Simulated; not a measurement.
# Ni5Th, a composed functional: a self-consistent calculation at fixed positions

Program: an electronic-structure code (development build), plane waves with its own PAW datasets. The cell matches entry 2311003 of the Crystallography Open Database, at 1.038 times its volume per atom.

## Input

Lengths are in Å, energies in eV and positions fractional. Keys for the starting density, mixing and convergence are left out.

```yaml
crystal:
  lattice:
    - [5.03144651, 0.0, 0.0]
    - [-2.51572325, 4.35736428, 0.0]
    - [0.0, 0.0, 4.05957756]
  atoms:
    - { symbol: Ni, position: [0.3333, 0.6667, 0.0] }
    - { symbol: Ni, position: [0.6666, 0.3333, 0.0] }
    - { symbol: Th, position: [0.0, 0.0, 0.0] }
    - { symbol: Ni, position: [0.5, 0.0, 0.5] }
    - { symbol: Ni, position: [0.5, 0.5, 0.5] }
    - { symbol: Ni, position: [0.0, 0.5, 0.5] }
kpoints:
  mp_grid: { grid: [4, 4, 5], shift: [0.0, 0.0, 0.0] }
magnetization:
  spin_polarized: false
scf:
  occupations: { method: fermi_dirac }
  lower_state_search: "off"
hamiltonian:
  pseudopotentials: { kind: paw }
  xc: { exchange: { b88: 0.71, slater: 0.29 }, correlation: pbe }
basis:
  ecutwfc: 420
```

## Result

- Free energy: -42223.9201 eV per cell, -7037.3200 eV per atom (its zero depends on the PAW datasets)
- Energy extrapolated to zero smearing: -42223.8054 eV per cell
- Valence electrons: 102
- k-points at the start of the run: 21
- Spin: not polarised

Electrons near each atom are the smooth valence density's integral over a sphere (radii in Å: Ni 1.38, Th 1.40). The spheres may overlap, only waves up to 11 Å⁻¹ are summed, and the values aren't ionic charges.

| Atom | Electrons |
|---|---|
| Ni 1 | 17.86 |
| Ni 2 | 17.86 |
| Th 3 | 8.61 |
| Ni 4 | 17.84 |
| Ni 5 | 17.83 |
| Ni 6 | 17.83 |

Long-wave Fourier components of the smooth valence density, as its integral over the cell times exp(-iG·r), in electrons:

| h k l | d, Å | Re | Im |
|---|---|---|---|
| 0 1 0 | 4.357 | -24.5 | 0.00 |
| 1 0 0 | 4.357 | -24.5 | 0.00 |
| 1 -1 0 | 4.357 | -24.5 | 0.00 |
| 0 0 1 | 4.060 | -9.03 | 0.00 |
| 0 1 1 | 2.970 | 3.73 | 0.00 |
| 0 1 -1 | 2.970 | 3.73 | 0.00 |
| 1 0 1 | 2.970 | 3.73 | 0.00 |
| 1 0 -1 | 2.970 | 3.73 | 0.00 |
| 1 -1 1 | 2.970 | 3.73 | 0.00 |
| 1 -1 -1 | 2.970 | 3.73 | 0.00 |
| 1 1 0 | 2.516 | 14.7 | 0.01 |
| 1 -2 0 | 2.516 | 14.7 | 0.01 |
| 2 -1 0 | 2.516 | 14.7 | 0.02 |
| 0 2 0 | 2.179 | 23.8 | 0.00 |

This state isn't known to be the ground state.
